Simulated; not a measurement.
# Nb2Pd2Ga, r2SCAN with spin-orbit coupling: a self-consistent calculation at fixed positions

Program: an electronic-structure code (development build), plane waves with its own PAW datasets. The cell is a known structure type with other elements put in, at an estimated volume. It was generated, and needn't be a real material.

## Input

Lengths are in Å, energies in eV and positions fractional. Keys for the starting density, mixing and convergence are left out.

```yaml
crystal:
  lattice:
    - [3.266066, 0.0, 0.0]
    - [-1.633033, 2.828499, 0.0]
    - [0.0, 0.0, 8.539328]
  atoms:
    - { symbol: Nb, position: [0.3333, 0.6667, 0.141], spin: 1, spin_axis: [0.0, 0.0, 1.0] }
    - { symbol: Nb, position: [0.6667, 0.3333, 0.859], spin: 1, spin_axis: [0.0, 0.0, 1.0] }
    - { symbol: Pd, position: [0.3333, 0.6667, 0.667], spin: 1, spin_axis: [0.0, 0.0, 1.0] }
    - { symbol: Pd, position: [0.6667, 0.3333, 0.333], spin: 1, spin_axis: [0.0, 0.0, 1.0] }
    - { symbol: Ga, position: [0.0, 0.0, 0.0] }
kpoints:
  mp_grid: { grid: [6, 6, 2], shift: [0.0, 0.0, 0.5] }
magnetization:
  noncollinear: true
  spin_orbit: true
scf:
  occupations: { method: gaussian, width: 0.2302 }
hamiltonian:
  pseudopotentials: { kind: paw_fr }
  xc: r2scan
basis:
  ecutwfc: 500
```

## Result

- Free energy: -26854.7947 eV per cell, -5370.9589 eV per atom (its zero depends on the PAW datasets)
- Energy extrapolated to zero smearing: -26854.7475 eV per cell
- Valence electrons: 75
- k-points at the start of the run: 21
- Spin: spinor wavefunctions, with every site's spin moment under 0.01 μB

Electrons near each atom are the smooth valence density's integral over a sphere (radii in Å: Nb 1.40, Pd 1.40, Ga 1.40). The spheres may overlap, only waves up to 11 Å⁻¹ are summed, and the values aren't ionic charges.

| Atom | Electrons |
|---|---|
| Nb 1 | 12.15 |
| Nb 2 | 12.15 |
| Pd 3 | 17.41 |
| Pd 4 | 17.41 |
| Ga 5 | 14.32 |

Long-wave Fourier components of the smooth valence density, as its integral over the cell times exp(-iG·r), in electrons:

| h k l | d, Å | Re | Im |
|---|---|---|---|
| 0 0 1 | 8.539 | 10.5 | 0.00 |
| 0 0 2 | 4.270 | -7.45 | 0.00 |
| 0 0 3 | 2.846 | 19.9 | 0.00 |
| 0 1 0 | 2.829 | -8.59 | 0.00 |
| 1 0 0 | 2.829 | -8.59 | 0.00 |
| 1 -1 0 | 2.829 | -8.60 | 0.00 |
| 0 1 1 | 2.685 | 2.02 | 0.00 |
| 0 1 -1 | 2.685 | 18.0 | 0.00 |
| 1 0 1 | 2.685 | 18.0 | 0.00 |
| 1 0 -1 | 2.685 | 2.02 | 0.00 |
| 1 -1 1 | 2.685 | 2.02 | 0.00 |
| 1 -1 -1 | 2.685 | 18.0 | 0.00 |
| 0 1 2 | 2.358 | 35.6 | 0.00 |
| 0 1 -2 | 2.358 | -8.63 | 0.00 |

This state isn't known to be the ground state.
